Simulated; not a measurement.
# Sc2Cl8Mn3, r2SCAN: a self-consistent calculation at fixed positions

Program: an electronic-structure code (development build), plane waves with its own PAW datasets. The cell is a known structure type with other elements put in, at an estimated volume. It was generated, and needn't be a real material.

## Input

Lengths are in Å, energies in eV and positions fractional. Keys for the starting density, mixing and convergence are left out.

```yaml
crystal:
  lattice:
    - [7.449721, 0.0, 0.0]
    - [-3.724861, 6.451653, 0.0]
    - [-3.724861, 2.150551, 6.524568]
  atoms:
    - { symbol: Sc, position: [0.157, 0.843, 0.471] }
    - { symbol: Sc, position: [0.843, 0.157, 0.529] }
    - { symbol: Cl, position: [0.9039, 0.0961, 0.2156] }
    - { symbol: Cl, position: [0.9039, 0.5922, 0.2156] }
    - { symbol: Cl, position: [0.4078, 0.0961, 0.2156] }
    - { symbol: Cl, position: [0.0961, 0.9039, 0.7844] }
    - { symbol: Cl, position: [0.5922, 0.9039, 0.7844] }
    - { symbol: Cl, position: [0.0961, 0.4078, 0.7844] }
    - { symbol: Mn, position: [0.5, 0.0, 0.0] }
    - { symbol: Mn, position: [0.0, 0.5, 0.0] }
    - { symbol: Mn, position: [0.5, 0.5, 0.0] }
    - { symbol: Cl, position: [0.4072, 0.5928, 0.2216] }
    - { symbol: Cl, position: [0.5928, 0.4072, 0.7784] }
kpoints:
  mp_grid: { grid: [3, 3, 3], shift: [0.0, 0.0, 0.0] }
magnetization:
  spin_polarized: false
scf:
  occupations: { method: methfessel_paxton, width: 0.0647 }
  lower_state_search: "off"
hamiltonian:
  pseudopotentials: { kind: paw }
  xc: r2scan
basis:
  ecutwfc: 500
```

## Result

- Free energy: -24670.0962 eV per cell, -1897.6997 eV per atom (its zero depends on the PAW datasets)
- Energy extrapolated to zero smearing: -24670.0979 eV per cell
- Valence electrons: 123
- k-points at the start of the run: 6
- Spin: not polarised

Electrons near each atom are the smooth valence density's integral over a sphere (radii in Å: Sc 1.40, Cl 1.28, Mn 1.40). The spheres may overlap, only waves up to 11 Å⁻¹ are summed, and the values aren't ionic charges.

| Atom | Electrons |
|---|---|
| Sc 1 | 9.21 |
| Sc 2 | 9.21 |
| Cl 3 | 6.24 |
| Cl 4 | 6.24 |
| Cl 5 | 6.24 |
| Cl 6 | 6.24 |
| Cl 7 | 6.24 |
| Cl 8 | 6.24 |
| Mn 9 | 14.07 |
| Mn 10 | 14.07 |
| Mn 11 | 14.07 |
| Cl 12 | 6.22 |
| Cl 13 | 6.22 |

Long-wave Fourier components of the smooth valence density, as its integral over the cell times exp(-iG·r), in electrons:

| h k l | d, Å | Re | Im |
|---|---|---|---|
| 0 0 1 | 6.525 | 32.8 | 0.00 |
| 0 1 0 | 6.127 | -3.92 | 0.00 |
| 1 0 0 | 6.127 | -3.92 | 0.00 |
| 1 -1 -1 | 6.127 | -3.92 | 0.00 |
| 0 1 1 | 5.386 | -19.9 | 0.00 |
| 1 0 -1 | 5.386 | -19.9 | 0.00 |
| 1 -1 0 | 5.386 | -19.9 | 0.00 |
| 1 -1 -2 | 3.899 | -21.7 | 0.00 |
| 0 1 -1 | 3.899 | -21.7 | 0.00 |
| 1 0 1 | 3.899 | -21.7 | 0.00 |
| 1 -2 -1 | 3.725 | 3.12 | 0.00 |
| 1 1 0 | 3.725 | 3.12 | 0.00 |
| 2 -1 -1 | 3.725 | 3.12 | 0.00 |
| 0 1 2 | 3.347 | -8.10 | 0.00 |

This state isn't known to be the ground state.
